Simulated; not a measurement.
# Si2Ir2Nd, PBE: a self-consistent calculation at fixed positions

Program: an electronic-structure code (development build), plane waves with its own PAW datasets. The cell matches entry 1539467 of the Crystallography Open Database, at 0.990 times its volume per atom.

## Input

Lengths are in Å, energies in eV and positions fractional. Keys for the starting density, mixing and convergence are left out.

```yaml
crystal:
  lattice:
    - [0.0, 4.06487, 0.0]
    - [4.06487, 0.0, 0.0]
    - [2.032435, 2.032435, -5.032245]
  atoms:
    - { symbol: Si, position: [0.375, 0.375, 0.25] }
    - { symbol: Si, position: [0.625, 0.625, 0.75] }
    - { symbol: Ir, position: [0.75, 0.25, 0.5] }
    - { symbol: Ir, position: [0.25, 0.75, 0.5] }
    - { symbol: Nd, position: [0.0, 0.0, 0.0] }
kpoints:
  mp_grid: { grid: [5, 5, 4], shift: [0.5, 0.5, 0.5] }
magnetization:
  spin_polarized: false
scf:
  occupations: { method: fermi_dirac }
  lower_state_search: "off"
hamiltonian:
  pseudopotentials: { kind: paw }
  xc: pbe
basis:
  ecutwfc: 420
```

## Result

- Free energy: -32476.9261 eV per cell, -6495.3852 eV per atom (its zero depends on the PAW datasets)
- Energy extrapolated to zero smearing: -32476.6448 eV per cell
- Valence electrons: 56
- k-points at the start of the run: 30
- Spin: not polarised

Electrons near each atom are the smooth valence density's integral over a sphere (radii in Å: Si 1.40, Ir 1.40, Nd 1.40). The spheres may overlap, only waves up to 11 Å⁻¹ are summed, and the values aren't ionic charges.

| Atom | Electrons |
|---|---|
| Si 1 | 4.07 |
| Si 2 | 4.07 |
| Ir 3 | 16.31 |
| Ir 4 | 16.31 |
| Nd 5 | 11.58 |

Long-wave Fourier components of the smooth valence density, as its integral over the cell times exp(-iG·r), in electrons:

| h k l | d, Å | Re | Im |
|---|---|---|---|
| 0 0 1 | 5.032 | -17.5 | 0.00 |
| 0 1 0 | 3.769 | 5.85 | 0.00 |
| 0 1 1 | 3.769 | 5.85 | 0.00 |
| 1 0 0 | 3.769 | 5.85 | 0.00 |
| 1 0 1 | 3.769 | 5.85 | 0.00 |
| 1 1 1 | 2.874 | -11.1 | 0.00 |
| 1 -1 0 | 2.874 | -11.1 | 0.00 |
| 0 1 2 | 2.587 | 6.19 | 0.00 |
| 0 1 -1 | 2.587 | 6.19 | 0.00 |
| 1 0 2 | 2.587 | 6.19 | 0.00 |
| 1 0 -1 | 2.587 | 6.19 | 0.00 |
| 0 0 2 | 2.516 | 19.9 | 0.00 |
| 1 1 0 | 2.496 | 21.0 | 0.00 |
| 1 1 2 | 2.496 | 21.0 | 0.00 |

This state isn't known to be the ground state.
